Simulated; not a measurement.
# Cu6S5, revPBE: a self-consistent calculation at fixed positions

Program: an electronic-structure code (development build), plane waves with its own PAW datasets. The cell is a crystal's, with a point defect. It was generated, and needn't be a real material.

## Input

Lengths are in Å, energies in eV and positions fractional. Keys for the starting density, mixing and convergence are left out.

```yaml
crystal:
  lattice:
    - [3.847724, 0.056718, -0.005409]
    - [1.874364, -3.320063, -0.009645]
    - [0.023321, -0.034291, -16.357977]
  atoms:
    - { symbol: Cu, position: [0.372756, 0.31045, 0.250388] }
    - { symbol: Cu, position: [0.614616, 0.747749, 0.747444] }
    - { symbol: Cu, position: [0.370933, 0.325322, 0.892545] }
    - { symbol: Cu, position: [0.641982, 0.689277, 0.400057] }
    - { symbol: Cu, position: [0.701102, 0.684992, 0.104434] }
    - { symbol: Cu, position: [0.343159, 0.335893, 0.600378] }
    - { symbol: S, position: [0.331898, 0.3689, 0.746892] }
    - { symbol: S, position: [0.673818, 0.647697, 0.240735] }
    - { symbol: S, position: [0.004209, 0.976539, 0.443313] }
    - { symbol: S, position: [0.016303, 0.976802, 0.071494] }
    - { symbol: S, position: [0.008391, 0.992943, 0.555766] }
kpoints:
  mp_grid: { grid: [5, 5, 2], shift: [0.5, 0.5, 0.5] }
magnetization:
  spin_polarized: false
scf:
  occupations: { method: cold, width: 0.1501 }
  lower_state_search: "off"
hamiltonian:
  pseudopotentials: { kind: paw }
  xc: revpbe
basis:
  ecutwfc: 420
```

## Result

- Free energy: -44294.7406 eV per cell, -4026.7946 eV per atom (its zero depends on the PAW datasets)
- Energy extrapolated to zero smearing: -44294.7466 eV per cell
- Valence electrons: 144
- k-points at the start of the run: 25
- Spin: not polarised

Electrons near each atom are the smooth valence density's integral over a sphere (radii in Å: Cu 1.40, S 1.32). The spheres may overlap, only waves up to 11 Å⁻¹ are summed, and the values aren't ionic charges.

| Atom | Electrons |
|---|---|
| Cu 1 | 18.73 |
| Cu 2 | 18.82 |
| Cu 3 | 17.97 |
| Cu 4 | 18.53 |
| Cu 5 | 18.84 |
| Cu 6 | 18.59 |
| S 7 | 5.61 |
| S 8 | 5.60 |
| S 9 | 5.87 |
| S 10 | 5.40 |
| S 11 | 5.86 |

Long-wave Fourier components of the smooth valence density, as its integral over the cell times exp(-iG·r), in electrons:

| h k l | d, Å | Re | Im |
|---|---|---|---|
| 0 0 1 | 16.358 | -6.60 | -2.26 |
| 0 0 2 | 8.179 | -15.8 | -5.41 |
| 0 0 3 | 5.453 | -6.54 | -5.20 |
| 0 0 4 | 4.090 | -14.7 | -2.73 |
| 1 0 0 | 3.378 | -49.0 | 1.24 |
| 0 1 0 | 3.347 | -27.1 | 3.82 |
| 1 0 1 | 3.309 | 14.5 | -1.82 |
| 1 0 -1 | 3.308 | -14.4 | 8.87 |
| 1 1 0 | 3.293 | -39.5 | 7.75 |
| 0 1 1 | 3.282 | 6.40 | 1.38 |
| 0 1 -1 | 3.277 | -10.6 | -2.48 |
| 0 0 5 | 3.272 | -0.75 | -3.94 |
| 1 1 1 | 3.232 | -14.9 | 2.44 |
| 1 1 -1 | 3.226 | 6.37 | 2.93 |

This state isn't known to be the ground state.
